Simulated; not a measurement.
# LuS, BLYP: a self-consistent calculation at fixed positions

Program: an electronic-structure code (development build), plane waves with its own PAW datasets. The cell is a known structure type with other elements put in, at an estimated volume. It was generated, and needn't be a real material.

## Input

Lengths are in Å, energies in eV and positions fractional. Keys for the starting density, mixing and convergence are left out.

```yaml
crystal:
  lattice:
    - [0.0, 2.708944, 2.708944]
    - [2.708944, 0.0, 2.708944]
    - [2.708944, 2.708944, 0.0]
  atoms:
    - { symbol: Lu, position: [0.0, 0.0, 0.0] }
    - { symbol: S, position: [0.5, 0.5, 0.5] }
kpoints:
  mp_grid: { grid: [6, 6, 6], shift: [0.0, 0.0, 0.0] }
magnetization:
  spin_polarized: false
scf:
  occupations: { method: fermi_dirac, width: 0.0794 }
  lower_state_search: "off"
hamiltonian:
  pseudopotentials: { kind: paw }
  xc: blyp
basis:
  ecutwfc: 420
```

## Result

- Free energy: -15666.0945 eV per cell, -7833.0472 eV per atom (its zero depends on the PAW datasets)
- Energy extrapolated to zero smearing: -15666.0901 eV per cell
- Valence electrons: 31
- k-points at the start of the run: 16
- Spin: not polarised

Electrons near each atom are the smooth valence density's integral over a sphere (radii in Å: Lu 1.40, S 1.32). The spheres may overlap, only waves up to 11 Å⁻¹ are summed, and the values aren't ionic charges.

| Atom | Electrons |
|---|---|
| Lu 1 | 23.00 |
| S 2 | 5.59 |

Long-wave Fourier components of the smooth valence density, as its integral over the cell times exp(-iG·r), in electrons:

| h k l | d, Å | Re | Im |
|---|---|---|---|
| 0 0 1 | 3.128 | 14.7 | 0.00 |
| 0 1 0 | 3.128 | 14.7 | 0.00 |
| 1 0 0 | 3.128 | 14.7 | 0.00 |
| 1 1 1 | 3.128 | 14.7 | 0.00 |
| 0 1 1 | 2.709 | 18.3 | 0.00 |
| 1 0 1 | 2.709 | 18.3 | 0.00 |
| 1 1 0 | 2.709 | 18.3 | 0.00 |
| 1 1 2 | 1.915 | 12.6 | 0.00 |
| 1 2 1 | 1.915 | 12.6 | 0.00 |
| 1 -1 0 | 1.915 | 12.6 | 0.00 |
| 2 1 1 | 1.915 | 12.6 | 0.00 |
| 0 1 -1 | 1.915 | 12.6 | 0.00 |
| 1 0 -1 | 1.915 | 12.6 | 0.00 |
| 2 2 1 | 1.634 | 9.66 | 0.00 |

This state isn't known to be the ground state.
